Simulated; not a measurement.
# H2, HSE06: a self-consistent calculation at fixed positions

Program: an electronic-structure code (development build), plane waves with its own PAW datasets. The system is an isolated atom, molecule or cluster in a periodic box.

## Input

Lengths are in Å, energies in eV and positions fractional. Keys for the starting density, mixing and convergence are left out.

```yaml
crystal:
  lattice:
    - [10.402503, 0.0, 0.0]
    - [0.0, 10.402503, 0.0]
    - [0.0, 0.0, 10.402503]
  atoms:
    - { symbol: H, position: [0.5, 0.5, 0.469076966], spin: 1.0 }
    - { symbol: H, position: [0.5, 0.5, 0.530923034], spin: 1.0 }
kpoints:
  mp_grid: { grid: [1, 1, 1], shift: [0, 0, 0] }
magnetization:
  spin_polarized: true
scf:
  occupations: { method: gaussian, width: 0.0267 }
hamiltonian:
  pseudopotentials: { kind: paw }
  xc: hse06
basis:
  ecutwfc: 420
```

## Result

- Free energy: -31.5635 eV per cell, -15.7817 eV per atom (its zero depends on the PAW datasets)
- Valence electrons: 2
- k-points at the start of the run: 1
- Spin: collinear, with every site's spin moment under 0.01 μB

Electrons near each atom are the smooth valence density's integral over a sphere (radii in Å: H 0.66). The spheres may overlap, only waves up to 11 Å⁻¹ are summed, and the values aren't ionic charges.

| Atom | Electrons |
|---|---|
| H 1 | 0.90 |
| H 2 | 0.90 |

Long-wave Fourier components of the smooth valence density, as its integral over the cell times exp(-iG·r), in electrons:

| h k l | d, Å | Re | Im |
|---|---|---|---|
| 0 0 1 | 10.402 | -1.91 | 0.00 |
| 0 1 0 | 10.402 | -1.93 | 0.00 |
| 1 0 0 | 10.402 | -1.93 | 0.00 |
| 0 1 1 | 7.356 | 1.84 | 0.00 |
| 0 1 -1 | 7.356 | 1.84 | 0.00 |
| 1 0 1 | 7.356 | 1.84 | 0.00 |
| 1 0 -1 | 7.356 | 1.84 | 0.00 |
| 1 1 0 | 7.356 | 1.86 | 0.00 |
| 1 -1 0 | 7.356 | 1.86 | 0.00 |
| 1 1 1 | 6.006 | -1.78 | 0.00 |
| 1 1 -1 | 6.006 | -1.78 | 0.00 |
| 1 -1 1 | 6.006 | -1.78 | 0.00 |
| 1 -1 -1 | 6.006 | -1.78 | 0.00 |
| 0 0 2 | 5.201 | 1.67 | 0.00 |

This state isn't known to be the ground state.
